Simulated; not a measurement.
# La3BeTe, a composed functional: a self-consistent calculation at fixed positions

Program: an electronic-structure code (development build), plane waves with its own PAW datasets. The cell is a stack of two films. It was generated, and needn't be a real material.

## Input

Lengths are in Å, energies in eV and positions fractional. Keys for the starting density, mixing and convergence are left out.

```yaml
crystal:
  lattice:
    - [3.873902, 0.128316, 0.081959]
    - [-1.825826, 3.216732, 0.065165]
    - [0.270037, 0.403823, 12.645502]
  atoms:
    - { symbol: La, position: [0.349752, 0.032361, 0.102992] }
    - { symbol: La, position: [0.738089, 0.763605, 0.354395] }
    - { symbol: La, position: [0.046764, 0.540253, 0.572454] }
    - { symbol: Be, position: [0.162751, 0.205428, 0.901382] }
    - { symbol: Te, position: [0.331477, 0.773769, 0.822578] }
kpoints:
  mp_grid: { grid: [5, 6, 2], shift: [0.5, 0.5, 0.5] }
magnetization:
  spin_polarized: false
scf:
  occupations: { method: methfessel_paxton, width: 0.129 }
  lower_state_search: "off"
hamiltonian:
  pseudopotentials: { kind: paw }
  xc: { exchange: r2scan, correlation: pbesol }
basis:
  ecutwfc: 500
```

## Result

- Free energy: -25922.1102 eV per cell, -5184.4220 eV per atom (its zero depends on the PAW datasets)
- Energy extrapolated to zero smearing: -25922.1100 eV per cell
- Valence electrons: 51
- k-points at the start of the run: 30
- Spin: not polarised

Electrons near each atom are the smooth valence density's integral over a sphere (radii in Å: La 1.40, Be 1.31, Te 1.40). The spheres may overlap, only waves up to 11 Å⁻¹ are summed, and the values aren't ionic charges.

| Atom | Electrons |
|---|---|
| La 1 | 8.21 |
| La 2 | 8.27 |
| La 3 | 8.25 |
| Be 4 | 2.21 |
| Te 5 | 14.40 |

Long-wave Fourier components of the smooth valence density, as its integral over the cell times exp(-iG·r), in electrons:

| h k l | d, Å | Re | Im |
|---|---|---|---|
| 0 0 1 | 12.618 | 1.02 | 5.11 |
| 0 0 2 | 6.309 | -2.65 | 5.95 |
| 0 0 3 | 4.206 | -10.0 | -3.51 |
| 1 0 0 | 3.426 | -3.23 | -10.3 |
| 1 0 1 | 3.365 | 2.69 | -9.68 |
| 0 1 0 | 3.271 | 2.16 | 14.0 |
| 1 0 -1 | 3.252 | -17.7 | -8.32 |
| 1 -1 0 | 3.237 | -10.6 | 0.72 |
| 0 1 1 | 3.215 | 1.64 | -3.84 |
| 0 0 4 | 3.155 | -11.1 | -17.7 |
| 1 -1 1 | 3.137 | -8.70 | -13.9 |
| 1 -1 -1 | 3.134 | 1.35 | 10.1 |
| 0 1 -1 | 3.119 | 13.5 | 2.62 |
| 1 0 2 | 3.100 | 3.91 | -2.31 |

This state isn't known to be the ground state.
